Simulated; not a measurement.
# Ti4Re2Si4, PBE: a self-consistent calculation at fixed positions

Program: an electronic-structure code (development build), plane waves with its own PAW datasets. The cell is a known structure type with other elements put in, then strained and with its atoms displaced. It was generated, and needn't be a real material.

## Input

Lengths are in Å, energies in eV and positions fractional. Keys for the starting density, mixing and convergence are left out.

```yaml
crystal:
  lattice:
    - [6.322835, 0.007377, -0.002772]
    - [0.007377, 6.336267, 0.003879]
    - [-0.001499, 0.002097, 3.427611]
  atoms:
    - { symbol: Ti, position: [0.167237, 0.671991, 0.480374] }
    - { symbol: Ti, position: [0.335001, 0.185191, 0.473036] }
    - { symbol: Ti, position: [0.834905, 0.310788, 0.493439] }
    - { symbol: Ti, position: [0.674617, 0.819971, 0.509629] }
    - { symbol: Re, position: [0.008421, 0.982075, 0.008856] }
    - { symbol: Re, position: [0.500332, 0.51225, 0.998747] }
    - { symbol: Si, position: [0.368224, 0.900596, 0.00703] }
    - { symbol: Si, position: [0.118106, 0.382146, 0.033648] }
    - { symbol: Si, position: [0.61342, 0.109537, 0.003091] }
    - { symbol: Si, position: [0.902787, 0.605397, 0.007646] }
kpoints:
  mp_grid: { grid: [3, 3, 5], shift: [0.0, 0.0, 0.5] }
magnetization:
  spin_polarized: false
scf:
  occupations: { method: fermi_dirac }
  lower_state_search: "off"
hamiltonian:
  pseudopotentials: { kind: paw }
  xc: pbe
basis:
  ecutwfc: 420
```

## Result

- Free energy: -34282.4139 eV per cell, -3428.2414 eV per atom (its zero depends on the PAW datasets)
- Energy extrapolated to zero smearing: -34282.3160 eV per cell
- Valence electrons: 94
- k-points at the start of the run: 23
- Spin: not polarised

Electrons near each atom are the smooth valence density's integral over a sphere (radii in Å: Ti 1.40, Re 1.40, Si 1.40). The spheres may overlap, only waves up to 11 Å⁻¹ are summed, and the values aren't ionic charges.

| Atom | Electrons |
|---|---|
| Ti 1 | 11.43 |
| Ti 2 | 11.37 |
| Ti 3 | 11.25 |
| Ti 4 | 11.21 |
| Re 5 | 13.84 |
| Re 6 | 13.67 |
| Si 7 | 4.42 |
| Si 8 | 4.43 |
| Si 9 | 4.26 |
| Si 10 | 4.44 |

Long-wave Fourier components of the smooth valence density, as its integral over the cell times exp(-iG·r), in electrons:

| h k l | d, Å | Re | Im |
|---|---|---|---|
| 0 1 0 | 6.336 | -0.11 | 1.51 |
| 1 0 0 | 6.323 | 0.79 | -1.01 |
| 1 1 0 | 4.481 | 9.27 | 1.29 |
| 1 -1 0 | 4.470 | 9.53 | -0.39 |
| 0 0 1 | 3.428 | -7.33 | -3.24 |
| 0 2 0 | 3.168 | -1.56 | -0.14 |
| 2 0 0 | 3.161 | 2.46 | -0.46 |
| 0 1 1 | 3.016 | -0.87 | 1.79 |
| 1 0 -1 | 3.014 | 2.02 | -0.02 |
| 0 1 -1 | 3.013 | 1.36 | 1.99 |
| 1 0 1 | 3.012 | -2.41 | -1.81 |
| 1 2 0 | 2.835 | -16.0 | 1.48 |
| 2 1 0 | 2.832 | 19.0 | 0.72 |
| 1 -2 0 | 2.830 | 15.6 | -3.93 |

This state isn't known to be the ground state.
